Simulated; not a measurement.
# ThIn3, a composed functional: a self-consistent calculation at fixed positions

Program: an electronic-structure code (development build), plane waves with its own PAW datasets. The cell matches entry 1539567 of the Crystallography Open Database, at 1.025 times its volume per atom.

## Input

Lengths are in Å, energies in eV and positions fractional. Keys for the starting density, mixing and convergence are left out.

```yaml
crystal:
  lattice:
    - [5.00029195, 0.0, 0.0]
    - [0.0, 5.00029195, 0.0]
    - [0.0, 0.0, 5.00029195]
  atoms:
    - { symbol: Th, position: [0.0, 0.0, 0.0] }
    - { symbol: In, position: [0.0, 0.5, 0.5] }
    - { symbol: In, position: [0.5, 0.0, 0.5] }
    - { symbol: In, position: [0.5, 0.5, 0.0] }
kpoints:
  mp_grid: { grid: [4, 4, 4], shift: [0.0, 0.0, 0.0] }
magnetization:
  spin_polarized: false
scf:
  occupations: { method: fermi_dirac, width: 0.1175 }
  lower_state_search: "off"
hamiltonian:
  pseudopotentials: { kind: paw }
  xc: { exchange: pbe, correlation: pbe }
basis:
  ecutwfc: 420
```

## Result

- Free energy: -30028.2512 eV per cell, -7507.0628 eV per atom (its zero depends on the PAW datasets)
- Energy extrapolated to zero smearing: -30028.1683 eV per cell
- Valence electrons: 51
- k-points at the start of the run: 10
- Spin: not polarised

Electrons near each atom are the smooth valence density's integral over a sphere (radii in Å: Th 1.40, In 1.40). The spheres may overlap, only waves up to 11 Å⁻¹ are summed, and the values aren't ionic charges.

| Atom | Electrons |
|---|---|
| Th 1 | 8.41 |
| In 2 | 11.36 |
| In 3 | 11.36 |
| In 4 | 11.36 |

Long-wave Fourier components of the smooth valence density, as its integral over the cell times exp(-iG·r), in electrons:

| h k l | d, Å | Re | Im |
|---|---|---|---|
| 0 0 1 | 5.000 | -2.80 | 0.00 |
| 0 1 0 | 5.000 | -2.80 | 0.00 |
| 1 0 0 | 5.000 | -2.80 | 0.00 |
| 0 1 1 | 3.536 | -3.67 | 0.00 |
| 0 1 -1 | 3.536 | -3.67 | 0.00 |
| 1 0 1 | 3.536 | -3.67 | 0.00 |
| 1 0 -1 | 3.536 | -3.67 | 0.00 |
| 1 1 0 | 3.536 | -3.67 | 0.00 |
| 1 -1 0 | 3.536 | -3.67 | 0.00 |
| 1 1 1 | 2.887 | 25.2 | 0.00 |
| 1 1 -1 | 2.887 | 25.2 | 0.00 |
| 1 -1 1 | 2.887 | 25.2 | 0.00 |
| 1 -1 -1 | 2.887 | 25.2 | 0.00 |
| 0 0 2 | 2.500 | 21.2 | 0.00 |

This state isn't known to be the ground state.
